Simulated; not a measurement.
# LiBr, r2SCAN: a self-consistent calculation at fixed positions

Program: an electronic-structure code (development build), plane waves with its own PAW datasets. The cell is a crystal's, with a point defect. It was generated, and needn't be a real material.

## Input

Lengths are in Å, energies in eV and positions fractional. Keys for the starting density, mixing and convergence are left out.

```yaml
crystal:
  lattice:
    - [0.023618, 2.760439, 2.794749]
    - [2.70496, 0.097165, 2.721202]
    - [2.757438, 2.73937, 0.044687]
  atoms:
    - { symbol: Li, position: [0.087719, 0.968201, 0.007541] }
    - { symbol: Br, position: [0.517363, 0.434892, 0.479732] }
kpoints:
  mp_grid: { grid: [6, 6, 6], shift: [0.0, 0.5, 0.5] }
magnetization:
  spin_polarized: false
scf:
  occupations: { method: fermi_dirac, width: 0.0128 }
  lower_state_search: "off"
hamiltonian:
  pseudopotentials: { kind: paw }
  xc: r2scan
basis:
  ecutwfc: 500
```

## Result

- Free energy: -3001.3824 eV per cell, -1500.6912 eV per atom (its zero depends on the PAW datasets)
- Energy extrapolated to zero smearing: -3001.3824 eV per cell
- Valence electrons: 10
- k-points at the start of the run: 108
- Spin: not polarised

Electrons near each atom are the smooth valence density's integral over a sphere (radii in Å: Li 1.40, Br 1.40). The spheres may overlap, only waves up to 11 Å⁻¹ are summed, and the values aren't ionic charges.

| Atom | Electrons |
|---|---|
| Li 1 | 2.70 |
| Br 2 | 6.19 |

Long-wave Fourier components of the smooth valence density, as its integral over the cell times exp(-iG·r), in electrons:

| h k l | d, Å | Re | Im |
|---|---|---|---|
| 1 1 1 | 3.203 | -1.24 | -2.14 |
| 1 0 0 | 3.165 | -1.61 | -0.66 |
| 0 0 1 | 3.133 | -1.28 | -0.50 |
| 0 1 0 | 3.053 | -0.96 | -0.85 |
| 1 1 0 | 2.734 | 3.89 | 0.09 |
| 0 1 1 | 2.719 | 3.73 | 1.45 |
| 1 0 1 | 2.699 | 3.72 | -0.94 |
| 2 1 1 | 1.964 | 1.48 | -1.00 |
| 1 1 2 | 1.943 | 1.85 | -0.32 |
| 1 0 -1 | 1.939 | 1.88 | -0.85 |
| 1 2 1 | 1.917 | 1.81 | 0.12 |
| 1 -1 0 | 1.889 | 1.49 | -1.24 |
| 0 1 -1 | 1.880 | 1.86 | 0.49 |
| 2 1 0 | 1.667 | 0.75 | -1.07 |

This state isn't known to be the ground state.
